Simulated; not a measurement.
# Cd2Au2S4Lu2, PBE: a self-consistent calculation at fixed positions

Program: an electronic-structure code (development build), plane waves with its own PAW datasets. The cell is a known structure type with other elements put in, then strained and with its atoms displaced. It was generated, and needn't be a real material.

## Input

Lengths are in Å, energies in eV and positions fractional. Keys for the starting density, mixing and convergence are left out.

```yaml
crystal:
  lattice:
    - [6.236635, -0.020345, -0.007097]
    - [3.140035, -6.672741, 0.013258]
    - [0.006508, 0.014438, -5.732129]
  atoms:
    - { symbol: Cd, position: [0.750341, 0.999615, 0.487748] }
    - { symbol: Cd, position: [0.26581, 0.995882, 0.502177] }
    - { symbol: Au, position: [0.493853, 0.003506, 0.00903] }
    - { symbol: Au, position: [0.003907, 0.004165, 0.0056] }
    - { symbol: S, position: [0.608274, 0.774735, 0.708003] }
    - { symbol: S, position: [0.895696, 0.209066, 0.706125] }
    - { symbol: S, position: [0.399401, 0.219089, 0.291691] }
    - { symbol: S, position: [0.105, 0.777086, 0.29642] }
    - { symbol: Lu, position: [0.255285, 0.500511, 0.783283] }
    - { symbol: Lu, position: [0.739738, 0.500347, 0.233578] }
kpoints:
  mp_grid: { grid: [3, 3, 3], shift: [0.0, 0.5, 0.5] }
magnetization:
  spin_polarized: false
scf:
  occupations: { method: fermi_dirac }
  lower_state_search: "off"
hamiltonian:
  pseudopotentials: { kind: paw }
  xc: pbe
basis:
  ecutwfc: 420
```

## Result

- Free energy: -75880.4585 eV per cell, -7588.0459 eV per atom (its zero depends on the PAW datasets)
- Energy extrapolated to zero smearing: -75880.3807 eV per cell
- Valence electrons: 152
- k-points at the start of the run: 14
- Spin: not polarised

Electrons near each atom are the smooth valence density's integral over a sphere (radii in Å: Cd 1.40, Au 1.40, S 1.32, Lu 1.40). The spheres may overlap, only waves up to 11 Å⁻¹ are summed, and the values aren't ionic charges.

| Atom | Electrons |
|---|---|
| Cd 1 | 19.05 |
| Cd 2 | 19.00 |
| Au 3 | 18.12 |
| Au 4 | 18.11 |
| S 5 | 5.49 |
| S 6 | 5.58 |
| S 7 | 5.65 |
| S 8 | 5.53 |
| Lu 9 | 22.53 |
| Lu 10 | 22.53 |

Long-wave Fourier components of the smooth valence density, as its integral over the cell times exp(-iG·r), in electrons:

| h k l | d, Å | Re | Im |
|---|---|---|---|
| 0 1 0 | 6.662 | 29.2 | -0.06 |
| 0 0 1 | 5.732 | -0.64 | -2.97 |
| 1 1 0 | 5.663 | 1.11 | -0.70 |
| 1 0 0 | 5.634 | -3.83 | -0.80 |
| 0 1 -1 | 4.356 | -9.71 | 0.61 |
| 0 1 1 | 4.334 | -10.0 | -3.13 |
| 1 1 -1 | 4.029 | 28.7 | 1.02 |
| 1 1 1 | 4.028 | -26.1 | 0.95 |
| 1 0 1 | 4.027 | 32.1 | -1.96 |
| 1 0 -1 | 4.010 | -29.7 | -4.02 |
| 1 2 0 | 3.629 | -2.20 | -1.17 |
| 1 -1 0 | 3.607 | 0.28 | -0.64 |
| 0 2 0 | 3.331 | 78.8 | -1.34 |
| 2 1 0 | 3.118 | 42.4 | 3.21 |

This state isn't known to be the ground state.
